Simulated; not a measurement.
# Sr2Au2Bi2SnB2O6Mg, r2SCAN: a self-consistent calculation at fixed positions

Program: an electronic-structure code (development build), plane waves with its own PAW datasets. The cell is a stack of two films. It was generated, and needn't be a real material.

## Input

Lengths are in Å, energies in eV and positions fractional. Keys for the starting density, mixing and convergence are left out.

```yaml
crystal:
  lattice:
    - [4.745773, -0.045803, 0.055392]
    - [2.412551, -4.099806, -0.039982]
    - [0.168551, 0.237795, 14.464127]
  atoms:
    - { symbol: Sr, position: [0.084872, 0.538629, 0.379548] }
    - { symbol: Sr, position: [0.39936, 0.875427, 0.07658] }
    - { symbol: Au, position: [0.741679, 0.208315, 0.22895] }
    - { symbol: Au, position: [0.735436, 0.209036, 0.533845] }
    - { symbol: Bi, position: [0.081408, 0.538896, 0.074135] }
    - { symbol: Bi, position: [0.398689, 0.880969, 0.382192] }
    - { symbol: Sn, position: [0.85269, 0.938906, 0.930313] }
    - { symbol: B, position: [0.849627, 0.944707, 0.701697] }
    - { symbol: B, position: [0.169191, 0.283291, 0.827273] }
    - { symbol: O, position: [0.579537, 0.215499, 0.67617] }
    - { symbol: O, position: [0.119944, 0.940208, 0.67561] }
    - { symbol: O, position: [0.828479, 0.670825, 0.675561] }
    - { symbol: O, position: [0.450458, 0.989328, 0.857425] }
    - { symbol: O, position: [0.901759, 0.280411, 0.851245] }
    - { symbol: O, position: [0.185443, 0.541595, 0.859161] }
    - { symbol: Mg, position: [0.50425, 0.611831, 0.771351] }
kpoints:
  mp_grid: { grid: [5, 5, 2], shift: [0.5, 0.5, 0.5] }
magnetization:
  spin_polarized: false
scf:
  occupations: { method: fermi_dirac, width: 0.0193 }
  lower_state_search: "off"
hamiltonian:
  pseudopotentials: { kind: paw }
  xc: r2scan
basis:
  ecutwfc: 500
```

## Result

- Free energy: -69946.1218 eV per cell, -4371.6326 eV per atom (its zero depends on the PAW datasets)
- Energy extrapolated to zero smearing: -69946.1163 eV per cell
- Valence electrons: 154
- k-points at the start of the run: 25
- Spin: not polarised

Electrons near each atom are the smooth valence density's integral over a sphere (radii in Å: Sr 1.40, Au 1.40, Bi 1.40, Sn 1.40, B 1.15, O 0.95, Mg 1.40). The spheres may overlap, only waves up to 11 Å⁻¹ are summed, and the values aren't ionic charges.

| Atom | Electrons |
|---|---|
| Sr 1 | 8.32 |
| Sr 2 | 8.37 |
| Au 3 | 17.72 |
| Au 4 | 17.62 |
| Bi 5 | 13.25 |
| Bi 6 | 13.06 |
| Sn 7 | 12.52 |
| B 8 | 5.76 |
| B 9 | 5.47 |
| O 10 | 5.86 |
| O 11 | 5.83 |
| O 12 | 5.72 |
| O 13 | 5.89 |
| O 14 | 6.00 |
| O 15 | 6.02 |
| Mg 16 | 9.37 |

Long-wave Fourier components of the smooth valence density, as its integral over the cell times exp(-iG·r), in electrons:

| h k l | d, Å | Re | Im |
|---|---|---|---|
| 0 0 1 | 14.455 | 5.02 | 8.88 |
| 0 0 2 | 7.228 | -5.39 | 7.50 |
| 0 0 3 | 4.818 | -3.58 | -3.87 |
| 1 1 0 | 4.136 | 17.7 | 11.6 |
| 0 1 0 | 4.075 | 10.4 | -6.82 |
| 1 0 0 | 4.065 | 1.85 | 19.1 |
| 1 1 1 | 3.981 | -15.9 | 7.68 |
| 1 1 -1 | 3.972 | -13.4 | 4.66 |
| 0 1 -1 | 3.956 | 1.76 | 11.9 |
| 1 0 1 | 3.951 | 8.41 | -10.9 |
| 0 1 1 | 3.888 | -10.9 | 11.7 |
| 1 0 -1 | 3.876 | 14.0 | -10.0 |
| 0 0 4 | 3.614 | -11.7 | -2.57 |
| 0 1 -2 | 3.601 | 14.7 | -0.65 |

This state isn't known to be the ground state.
